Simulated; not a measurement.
# Ir3Sb4S4, r2SCAN: a self-consistent calculation at fixed positions

Program: an electronic-structure code (development build), plane waves with its own PAW datasets. The cell is a crystal's, with a point defect. It was generated, and needn't be a real material.

## Input

Lengths are in Å, energies in eV and positions fractional. Keys for the starting density, mixing and convergence are left out.

```yaml
crystal:
  lattice:
    - [6.172366, 0.061235, 0.029803]
    - [0.061235, 6.305794, -0.018888]
    - [0.029803, -0.018888, 6.036175]
  atoms:
    - { symbol: Ir, position: [0.973148, 0.724789, 0.487704] }
    - { symbol: Ir, position: [0.527633, 0.252887, 0.507102] }
    - { symbol: Ir, position: [0.496575, 0.752352, 0.026851] }
    - { symbol: Sb, position: [0.38875, 0.625532, 0.378138] }
    - { symbol: Sb, position: [0.616449, 0.405447, 0.881092] }
    - { symbol: Sb, position: [0.112621, 0.619312, 0.865116] }
    - { symbol: Sb, position: [0.887047, 0.350617, 0.405261] }
    - { symbol: S, position: [0.592621, 0.836653, 0.592224] }
    - { symbol: S, position: [0.357039, 0.133744, 0.106669] }
    - { symbol: S, position: [0.875407, 0.863763, 0.179845] }
    - { symbol: S, position: [0.115052, 0.096413, 0.632388] }
kpoints:
  mp_grid: { grid: [3, 3, 3], shift: [0.0, 0.0, 0.5] }
magnetization:
  spin_polarized: false
scf:
  occupations: { method: fermi_dirac }
  lower_state_search: "off"
hamiltonian:
  pseudopotentials: { kind: paw }
  xc: r2scan
basis:
  ecutwfc: 500
```

## Result

- Free energy: -65466.2881 eV per cell, -5951.4807 eV per atom (its zero depends on the PAW datasets)
- Energy extrapolated to zero smearing: -65466.2313 eV per cell
- Valence electrons: 135
- k-points at the start of the run: 14
- Spin: not polarised

Electrons near each atom are the smooth valence density's integral over a sphere (radii in Å: Ir 1.40, Sb 1.40, S 1.32). The spheres may overlap, only waves up to 11 Å⁻¹ are summed, and the values aren't ionic charges.

| Atom | Electrons |
|---|---|
| Ir 1 | 16.38 |
| Ir 2 | 16.09 |
| Ir 3 | 16.18 |
| Sb 4 | 13.52 |
| Sb 5 | 13.20 |
| Sb 6 | 13.08 |
| Sb 7 | 13.31 |
| S 8 | 5.48 |
| S 9 | 5.15 |
| S 10 | 5.48 |
| S 11 | 5.19 |

Long-wave Fourier components of the smooth valence density, as its integral over the cell times exp(-iG·r), in electrons:

| h k l | d, Å | Re | Im |
|---|---|---|---|
| 0 1 0 | 6.305 | -26.1 | 16.4 |
| 1 0 0 | 6.171 | -14.6 | 4.11 |
| 0 0 1 | 6.036 | -18.2 | -1.93 |
| 1 1 0 | 4.454 | 13.6 | 7.63 |
| 0 1 -1 | 4.374 | -2.75 | 16.5 |
| 1 -1 0 | 4.367 | -12.0 | -11.3 |
| 0 1 1 | 4.346 | 4.26 | 9.24 |
| 1 0 1 | 4.337 | -13.2 | -4.25 |
| 1 0 -1 | 4.294 | -14.8 | -8.13 |
| 1 1 1 | 3.589 | -8.87 | -14.5 |
| 1 1 -1 | 3.579 | 7.87 | -14.7 |
| 1 -1 1 | 3.558 | 16.4 | 10.9 |
| 1 -1 -1 | 3.519 | -9.32 | 14.4 |
| 0 2 0 | 3.152 | -30.6 | -4.16 |

This state isn't known to be the ground state.
